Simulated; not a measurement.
# CaGdO3, LDA with spin-orbit coupling: a self-consistent calculation at fixed positions

Program: an electronic-structure code (development build), plane waves with its own PAW datasets. The cell is a known structure type with other elements put in, then strained and with its atoms displaced. It was generated, and needn't be a real material.

## Input

Lengths are in Å, energies in eV and positions fractional. Keys for the starting density, mixing and convergence are left out.

```yaml
crystal:
  lattice:
    - [4.429421, 0.017512, -0.012334]
    - [0.017512, 4.365812, 0.028329]
    - [-0.012334, 0.028329, 4.459452]
  atoms:
    - { symbol: Ca, position: [0.994651, 0.022388, 0.004134] }
    - { symbol: Gd, position: [0.493266, 0.484678, 0.529392], spin: 7, spin_axis: [0.99999, 0.00395, -0.00278] }
    - { symbol: O, position: [0.509439, 0.475807, 0.058752] }
    - { symbol: O, position: [0.996956, 0.527063, 0.45206] }
    - { symbol: O, position: [0.520519, 0.987726, 0.470656] }
kpoints:
  mp_grid: { grid: [4, 4, 4], shift: [0.0, 0.0, 0.5] }
magnetization:
  noncollinear: true
  spin_orbit: true
scf:
  occupations: { method: fermi_dirac }
hamiltonian:
  pseudopotentials: { kind: paw_fr }
  xc: lda
basis:
  ecutwfc: 420
```

## Result

- Free energy: -12579.1426 eV per cell, -2515.8285 eV per atom (its zero depends on the PAW datasets)
- Energy extrapolated to zero smearing: -12579.0972 eV per cell
- Valence electrons: 46
- k-points at the start of the run: 64
- Spin: spinor wavefunctions
- Total spin moment of the cell: about (5.9, -0.7, 0.4) μB

Electrons near each atom are the smooth valence density's integral over a sphere (radii in Å: Ca 1.40, Gd 1.40, O 0.95). The spheres may overlap, only waves up to 11 Å⁻¹ are summed, and the values aren't ionic charges. The spin moments are the program's own, under a smooth weight round each atom that overlaps its neighbours', so an atom can show some of a neighbour's spin and they needn't add up to the total.

| Atom | Electrons | Spin moment (x, y, z), μB |
|---|---|---|
| Ca 1 | 8.16 | 0.01, 0.00, 0.00 |
| Gd 2 | 16.09 | 6.25, -0.77, 0.42 |
| O 3 | 5.55 | -0.06, 0.01, 0.00 |
| O 4 | 5.53 | -0.08, 0.01, -0.01 |
| O 5 | 5.55 | -0.05, 0.01, 0.00 |

Long-wave Fourier components of the smooth valence density, as its integral over the cell times exp(-iG·r), in electrons:

| h k l | d, Å | Re | Im |
|---|---|---|---|
| 0 0 1 | 4.459 | -11.6 | -2.30 |
| 1 0 0 | 4.429 | -11.7 | 0.80 |
| 0 1 0 | 4.365 | -11.6 | -1.78 |
| 1 0 -1 | 3.151 | 11.8 | 1.29 |
| 0 1 1 | 3.140 | 12.0 | -1.55 |
| 1 0 1 | 3.134 | 12.4 | -0.80 |
| 1 1 0 | 3.122 | 11.8 | 2.27 |
| 0 1 -1 | 3.099 | 11.4 | -1.55 |
| 1 -1 0 | 3.097 | 11.7 | -0.47 |
| 1 1 1 | 2.564 | 7.49 | -0.19 |
| 1 -1 -1 | 2.559 | 7.36 | -1.55 |
| 1 1 -1 | 2.551 | 7.26 | -4.14 |
| 1 -1 1 | 2.528 | 6.77 | 2.43 |
| 0 0 2 | 2.230 | 19.8 | -2.22 |

This state isn't known to be the ground state.
